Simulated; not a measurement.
# O2NaTl, Hartree-Fock: a self-consistent calculation at fixed positions

Program: an electronic-structure code (development build), plane waves with its own PAW datasets. The cell is strained, with displaced atoms. It was generated, and needn't be a real material.

## Input

Lengths are in Å, energies in eV and positions fractional. Keys for the starting density, mixing and convergence are left out.

```yaml
crystal:
  lattice:
    - [1.661493, 2.853474, -0.009257]
    - [-1.663448, 2.854602, -0.009818]
    - [0.001574, -1.920773, 5.448053]
  atoms:
    - { symbol: O, position: [0.290031, 0.210092, 0.762072] }
    - { symbol: O, position: [0.739786, 0.723149, 0.235114] }
    - { symbol: Na, position: [0.465359, 0.477649, 0.510915] }
    - { symbol: Tl, position: [0.929346, 0.066563, 0.994887] }
kpoints:
  mp_grid: { grid: [4, 4, 2], shift: [0, 0, 0] }
magnetization:
  spin_polarized: false
scf:
  occupations: { method: cold, width: 0.1106 }
hamiltonian:
  pseudopotentials: { kind: paw }
  xc: hf
basis:
  ecutwfc: 420
```

## Result

The hybrid ran on the mesh above. Its free energy and density were then corrected to a 6×6×4 mesh, by adding the change that a PBE run showed between the two meshes.

- Free energy: -13905.1548 eV per cell, -3476.2887 eV per atom (its zero depends on the PAW datasets)
- Valence electrons: 34
- k-points at the start of the run: 20
- Spin: not polarised

Electrons near each atom are the smooth valence density's integral over a sphere (radii in Å: O 0.95, Na 1.40, Tl 1.40). The spheres may overlap, only waves up to 11 Å⁻¹ are summed, and the values aren't ionic charges.

| Atom | Electrons |
|---|---|
| O 1 | 5.79 |
| O 2 | 5.75 |
| Na 3 | 8.48 |
| Tl 4 | 11.25 |

Long-wave Fourier components of the smooth valence density, as the integral over the cell of the density times exp(-iG·r), in electrons:

| h k l | d, Å | Re | Im |
|---|---|---|---|
| 0 0 1 | 5.442 | 3.20 | 0.86 |
| 0 1 0 | 2.829 | -0.18 | -3.44 |
| 1 0 0 | 2.827 | -1.93 | 1.46 |
| 1 1 -1 | 2.814 | 0.79 | -2.70 |
| 0 0 2 | 2.721 | 4.09 | -0.62 |
| 0 1 -1 | 2.714 | 3.49 | -3.07 |
| 1 0 -1 | 2.712 | 3.29 | 5.17 |
| 1 1 0 | 2.688 | 3.68 | 1.42 |
| 1 1 -2 | 2.346 | 17.8 | 3.35 |
| 0 1 1 | 2.346 | 18.1 | 0.10 |
| 1 0 1 | 2.345 | 17.8 | 2.64 |
| 0 1 -2 | 2.161 | -2.79 | -3.94 |
| 1 0 -2 | 2.160 | -1.15 | -0.27 |
| 1 1 1 | 2.142 | -2.23 | -1.53 |

This state isn't known to be the ground state.
